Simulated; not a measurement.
# CZr, r2SCAN: a self-consistent calculation at fixed positions

Program: an electronic-structure code (development build), plane waves with its own PAW datasets. The cell matches entry 1011322 of the Crystallography Open Database, at 0.983 times its volume per atom.

## Input

Lengths are in Å, energies in eV and positions fractional. Keys for the starting density, mixing and convergence are left out.

```yaml
crystal:
  lattice:
    - [0.0, 2.366565, 2.366565]
    - [2.366565, 0.0, 2.366565]
    - [2.366565, 2.366565, 0.0]
  atoms:
    - { symbol: C, position: [0.0, 0.0, 0.0] }
    - { symbol: Zr, position: [0.5, 0.5, 0.5] }
kpoints:
  mp_grid: { grid: [7, 7, 7], shift: [0.0, 0.0, 0.0] }
magnetization:
  spin_polarized: false
scf:
  occupations: { method: fermi_dirac }
  lower_state_search: "off"
hamiltonian:
  pseudopotentials: { kind: paw }
  xc: r2scan
basis:
  ecutwfc: 500
```

## Result

- Free energy: -4448.7073 eV per cell, -2224.3536 eV per atom (its zero depends on the PAW datasets)
- Energy extrapolated to zero smearing: -4448.7019 eV per cell
- Valence electrons: 16
- k-points at the start of the run: 20
- Spin: not polarised

Electrons near each atom are the smooth valence density's integral over a sphere (radii in Å: C 1.06, Zr 1.40). The spheres may overlap, only waves up to 11 Å⁻¹ are summed, and the values aren't ionic charges.

| Atom | Electrons |
|---|---|
| C 1 | 3.84 |
| Zr 2 | 10.18 |

Long-wave Fourier components of the smooth valence density, as its integral over the cell times exp(-iG·r), in electrons:

| h k l | d, Å | Re | Im |
|---|---|---|---|
| 0 1 0 | 2.733 | -3.06 | 0.00 |
| 1 0 0 | 2.733 | -3.06 | 0.00 |
| 1 1 1 | 2.733 | -3.06 | 0.00 |
| 0 0 1 | 2.733 | -3.06 | 0.00 |
| 0 1 1 | 2.367 | 6.03 | 0.00 |
| 1 0 1 | 2.367 | 6.03 | 0.00 |
| 1 1 0 | 2.367 | 6.03 | 0.00 |
| 1 -1 0 | 1.673 | 2.69 | 0.00 |
| 0 1 -1 | 1.673 | 2.69 | 0.00 |
| 1 0 -1 | 1.673 | 2.69 | 0.00 |
| 1 2 1 | 1.673 | 2.69 | 0.00 |
| 2 1 1 | 1.673 | 2.69 | 0.00 |
| 1 1 2 | 1.673 | 2.69 | 0.00 |
| 0 2 1 | 1.427 | -0.88 | 0.00 |

This state isn't known to be the ground state.
